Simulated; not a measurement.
# CeP2, a composed functional: a self-consistent calculation at fixed positions

Program: an electronic-structure code (development build), plane waves with its own PAW datasets. The cell is a known structure type with other elements put in, at an estimated volume. It was generated, and needn't be a real material.

## Input

Lengths are in Å, energies in eV and positions fractional. Keys for the starting density, mixing and convergence are left out.

```yaml
crystal:
  lattice:
    - [0.0, 3.002865, 3.002865]
    - [3.002865, 0.0, 3.002865]
    - [3.002865, 3.002865, 0.0]
  atoms:
    - { symbol: Ce, position: [0.0, 0.0, 0.0] }
    - { symbol: P, position: [0.25, 0.25, 0.25] }
    - { symbol: P, position: [0.75, 0.75, 0.75] }
kpoints:
  mp_grid: { grid: [5, 5, 5], shift: [0.0, 0.0, 0.0] }
magnetization:
  spin_polarized: false
scf:
  occupations: { method: fermi_dirac }
  lower_state_search: standard
hamiltonian:
  pseudopotentials: { kind: paw }
  xc: { exchange: r2scan, correlation: pbe }
basis:
  ecutwfc: 500
```

## Result

- Free energy: -8107.8094 eV per cell, -2702.6031 eV per atom (its zero depends on the PAW datasets)
- Energy extrapolated to zero smearing: -8107.7654 eV per cell
- Valence electrons: 22
- k-points at the start of the run: 10
- Spin: not polarised

Electrons near each atom are the smooth valence density's integral over a sphere (radii in Å: Ce 1.40, P 1.39). The spheres may overlap, only waves up to 11 Å⁻¹ are summed, and the values aren't ionic charges.

| Atom | Electrons |
|---|---|
| Ce 1 | 9.89 |
| P 2 | 4.82 |
| P 3 | 4.82 |

Long-wave Fourier components of the smooth valence density, as its integral over the cell times exp(-iG·r), in electrons:

| h k l | d, Å | Re | Im |
|---|---|---|---|
| 0 1 0 | 3.467 | 5.71 | 0.00 |
| 1 0 0 | 3.467 | 5.71 | 0.00 |
| 0 0 1 | 3.467 | 5.71 | 0.00 |
| 1 1 1 | 3.467 | 5.71 | 0.00 |
| 0 1 1 | 3.003 | 0.96 | 0.00 |
| 1 0 1 | 3.003 | 0.96 | 0.00 |
| 1 1 0 | 3.003 | 0.96 | 0.00 |
| 0 1 -1 | 2.123 | 2.86 | 0.00 |
| 1 0 -1 | 2.123 | 2.86 | 0.00 |
| 1 1 2 | 2.123 | 2.86 | 0.00 |
| 1 2 1 | 2.123 | 2.86 | 0.00 |
| 1 -1 0 | 2.123 | 2.86 | 0.00 |
| 2 1 1 | 2.123 | 2.86 | 0.00 |
| 0 2 1 | 1.811 | 0.73 | 0.00 |

This state isn't known to be the ground state.
